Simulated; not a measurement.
# Sr2Rh2Sn8, a composed functional: a self-consistent calculation at fixed positions

Program: an electronic-structure code (development build), plane waves with its own PAW datasets. The cell is a known structure type with other elements put in, then strained and with its atoms displaced. It was generated, and needn't be a real material.

## Input

Lengths are in Å, energies in eV and positions fractional. Keys for the starting density, mixing and convergence are left out.

```yaml
crystal:
  lattice:
    - [-0.060989, 6.870861, -0.021984]
    - [7.150714, -0.060989, -0.012508]
    - [3.555651, 3.423898, -5.956178]
  atoms:
    - { symbol: Sr, position: [0.019524, 0.992467, 0.001212] }
    - { symbol: Sr, position: [0.464515, 0.47074, 0.019578] }
    - { symbol: Rh, position: [0.248482, 0.268675, 0.513598] }
    - { symbol: Rh, position: [0.773123, 0.718174, 0.501515] }
    - { symbol: Sn, position: [0.709529, 0.527047, 0.276429] }
    - { symbol: Sn, position: [0.514631, 0.015378, 0.291731] }
    - { symbol: Sn, position: [0.06103, 0.229208, 0.227829] }
    - { symbol: Sn, position: [0.197636, 0.691168, 0.262227] }
    - { symbol: Sn, position: [0.802494, 0.306277, 0.72921] }
    - { symbol: Sn, position: [0.988629, 0.785643, 0.729274] }
    - { symbol: Sn, position: [0.453437, 0.943895, 0.760065] }
    - { symbol: Sn, position: [0.294318, 0.445705, 0.756278] }
kpoints:
  mp_grid: { grid: [3, 3, 3], shift: [0.0, 0.0, 0.0] }
magnetization:
  spin_polarized: false
scf:
  occupations: { method: gaussian, width: 0.014 }
  lower_state_search: "off"
hamiltonian:
  pseudopotentials: { kind: paw }
  xc: { exchange: { slater: 0.22, b88: 0.78 }, correlation: pbe }
basis:
  ecutwfc: 420
```

## Result

- Free energy: -67765.4410 eV per cell, -5647.1201 eV per atom (its zero depends on the PAW datasets)
- Energy extrapolated to zero smearing: -67765.4404 eV per cell
- Valence electrons: 166
- k-points at the start of the run: 14
- Spin: not polarised

Electrons near each atom are the smooth valence density's integral over a sphere (radii in Å: Sr 1.40, Rh 1.40, Sn 1.40). The spheres may overlap, only waves up to 11 Å⁻¹ are summed, and the values aren't ionic charges.

| Atom | Electrons |
|---|---|
| Sr 1 | 8.39 |
| Sr 2 | 8.46 |
| Rh 3 | 16.16 |
| Rh 4 | 16.17 |
| Sn 5 | 12.21 |
| Sn 6 | 12.15 |
| Sn 7 | 12.34 |
| Sn 8 | 12.30 |
| Sn 9 | 12.23 |
| Sn 10 | 12.15 |
| Sn 11 | 12.22 |
| Sn 12 | 12.34 |

Long-wave Fourier components of the smooth valence density, as its integral over the cell times exp(-iG·r), in electrons:

| h k l | d, Å | Re | Im |
|---|---|---|---|
| 0 1 1 | 6.136 | 5.49 | -1.34 |
| 0 1 0 | 6.116 | -8.87 | -0.57 |
| 1 0 1 | 5.963 | 0.32 | -5.31 |
| 0 0 1 | 5.939 | -20.5 | 0.88 |
| 1 0 0 | 5.930 | 3.56 | -8.76 |
| 1 -1 0 | 4.997 | 17.2 | -5.21 |
| 1 1 1 | 4.911 | 21.1 | 2.63 |
| 1 -1 1 | 3.828 | -8.10 | 6.05 |
| 1 -1 -1 | 3.820 | -9.84 | 6.19 |
| 1 1 2 | 3.798 | -11.5 | 0.67 |
| 1 1 0 | 3.772 | -16.9 | -1.05 |
| 0 2 1 | 3.575 | -3.19 | 0.36 |
| 0 1 2 | 3.469 | -5.59 | 1.49 |
| 0 1 -1 | 3.458 | 3.23 | -4.03 |

This state isn't known to be the ground state.
